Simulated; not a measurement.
# La2Si4Al2As, PBE: a self-consistent calculation at fixed positions

Program: an electronic-structure code (development build), plane waves with its own PAW datasets. The cell is a crystal's, with a point defect. It was generated, and needn't be a real material.

## Input

Lengths are in Å, energies in eV and positions fractional. Keys for the starting density, mixing and convergence are left out.

```yaml
crystal:
  lattice:
    - [2.105736, 3.71651, -0.006819]
    - [-2.206469, 3.774668, -0.009069]
    - [0.006132, -0.025002, 11.880493]
  atoms:
    - { symbol: La, position: [0.010496, 0.012779, 0.189886] }
    - { symbol: La, position: [0.983618, 0.039304, 0.828419] }
    - { symbol: Si, position: [0.303386, 0.332391, 0.007617] }
    - { symbol: Si, position: [0.663377, 0.686118, 0.001331] }
    - { symbol: Si, position: [0.299789, 0.359546, 0.369241] }
    - { symbol: Si, position: [0.658152, 0.654909, 0.63759] }
    - { symbol: Al, position: [0.338129, 0.329295, 0.58015] }
    - { symbol: Al, position: [0.696701, 0.640516, 0.421414] }
    - { symbol: As, position: [0.963535, 0.989507, 0.488598] }
kpoints:
  mp_grid: { grid: [5, 5, 2], shift: [0.0, 0.0, 0.5] }
magnetization:
  spin_polarized: false
scf:
  occupations: { method: fermi_dirac }
  lower_state_search: "off"
hamiltonian:
  pseudopotentials: { kind: paw }
  xc: pbe
basis:
  ecutwfc: 420
```

## Result

- Free energy: -20976.5851 eV per cell, -2330.7317 eV per atom (its zero depends on the PAW datasets)
- Energy extrapolated to zero smearing: -20976.5196 eV per cell
- Valence electrons: 59
- k-points at the start of the run: 25
- Spin: not polarised

Electrons near each atom are the smooth valence density's integral over a sphere (radii in Å: La 1.40, Si 1.40, Al 1.40, As 1.40). The spheres may overlap, only waves up to 11 Å⁻¹ are summed, and the values aren't ionic charges.

| Atom | Electrons |
|---|---|
| La 1 | 8.17 |
| La 2 | 8.17 |
| Si 3 | 3.36 |
| Si 4 | 3.35 |
| Si 5 | 3.47 |
| Si 6 | 3.34 |
| Al 7 | 2.30 |
| Al 8 | 2.45 |
| As 9 | 14.23 |

Long-wave Fourier components of the smooth valence density, as its integral over the cell times exp(-iG·r), in electrons:

| h k l | d, Å | Re | Im |
|---|---|---|---|
| 0 0 1 | 11.880 | -8.21 | -1.62 |
| 0 0 2 | 5.940 | 10.1 | 2.78 |
| 0 0 3 | 3.960 | -15.7 | -1.04 |
| 0 1 0 | 3.780 | 17.3 | -0.99 |
| 1 1 0 | 3.744 | 16.7 | 1.45 |
| 1 0 0 | 3.693 | 17.9 | 2.51 |
| 0 1 -1 | 3.606 | -5.43 | -0.33 |
| 0 1 1 | 3.599 | -6.49 | -2.36 |
| 1 1 -1 | 3.576 | -8.17 | -3.19 |
| 1 1 1 | 3.567 | -4.85 | -4.69 |
| 1 0 -1 | 3.528 | -4.19 | -1.03 |
| 1 0 1 | 3.526 | -8.30 | -3.87 |
| 0 1 -2 | 3.194 | 1.85 | -0.45 |
| 0 1 2 | 3.185 | 5.09 | 3.37 |

This state isn't known to be the ground state.
